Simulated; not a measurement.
# Sn2ZnNa5Yb, PBEsol: a self-consistent calculation at fixed positions

Program: an electronic-structure code (development build), plane waves with its own PAW datasets. The cell is a crystal's, with a point defect. It was generated, and needn't be a real material.

## Input

Lengths are in Å, energies in eV and positions fractional. Keys for the starting density, mixing and convergence are left out.

```yaml
crystal:
  lattice:
    - [0.062523, 5.470831, -0.023821]
    - [5.058355, -2.677859, -0.000807]
    - [1.344359, 0.055083, -9.532067]
  atoms:
    - { symbol: Sn, position: [0.129644, 0.28937, 0.755475] }
    - { symbol: Sn, position: [0.848954, 0.705783, 0.233145] }
    - { symbol: Zn, position: [0.988566, 0.965522, 0.996638] }
    - { symbol: Na, position: [0.475624, 0.93628, 0.717156] }
    - { symbol: Na, position: [0.512295, 0.044946, 0.286569] }
    - { symbol: Na, position: [0.305998, 0.573929, 0.064491] }
    - { symbol: Na, position: [0.708644, 0.399978, 0.920402] }
    - { symbol: Na, position: [0.160101, 0.334574, 0.403675] }
    - { symbol: Yb, position: [0.819176, 0.656856, 0.581036] }
kpoints:
  mp_grid: { grid: [4, 4, 2], shift: [0.5, 0.0, 0.0] }
magnetization:
  spin_polarized: false
scf:
  occupations: { method: fermi_dirac }
  lower_state_search: "off"
hamiltonian:
  pseudopotentials: { kind: paw }
  xc: pbesol
basis:
  ecutwfc: 420
```

## Result

- Free energy: -36237.4069 eV per cell, -4026.3785 eV per atom (its zero depends on the PAW datasets)
- Energy extrapolated to zero smearing: -36237.3305 eV per cell
- Valence electrons: 109
- k-points at the start of the run: 16
- Spin: not polarised

Electrons near each atom are the smooth valence density's integral over a sphere (radii in Å: Sn 1.40, Zn 1.40, Na 1.40, Yb 1.40). The spheres may overlap, only waves up to 11 Å⁻¹ are summed, and the values aren't ionic charges.

| Atom | Electrons |
|---|---|
| Sn 1 | 12.25 |
| Sn 2 | 12.31 |
| Zn 3 | 11.20 |
| Na 4 | 8.27 |
| Na 5 | 8.23 |
| Na 6 | 8.26 |
| Na 7 | 8.29 |
| Na 8 | 8.24 |
| Yb 9 | 21.95 |

Long-wave Fourier components of the smooth valence density, as its integral over the cell times exp(-iG·r), in electrons:

| h k l | d, Å | Re | Im |
|---|---|---|---|
| 0 0 1 | 9.528 | -1.93 | 7.31 |
| 0 1 0 | 5.037 | -9.57 | 12.2 |
| 1 0 0 | 4.850 | 17.1 | 13.1 |
| 1 -1 0 | 4.764 | 18.3 | -10.3 |
| 0 0 2 | 4.764 | -3.02 | -9.77 |
| 0 1 1 | 4.740 | 15.4 | -10.3 |
| 1 0 1 | 4.462 | -0.90 | -5.71 |
| 1 -1 -1 | 4.367 | 1.30 | 6.24 |
| 0 1 -1 | 4.213 | -0.08 | -3.70 |
| 1 0 -1 | 4.196 | 0.15 | -11.8 |
| 1 -1 1 | 4.163 | -3.03 | 8.90 |
| 0 1 2 | 3.736 | 16.9 | 13.5 |
| 1 0 2 | 3.536 | 23.0 | 2.77 |
| 1 -1 -2 | 3.474 | 23.8 | 0.52 |

This state isn't known to be the ground state.
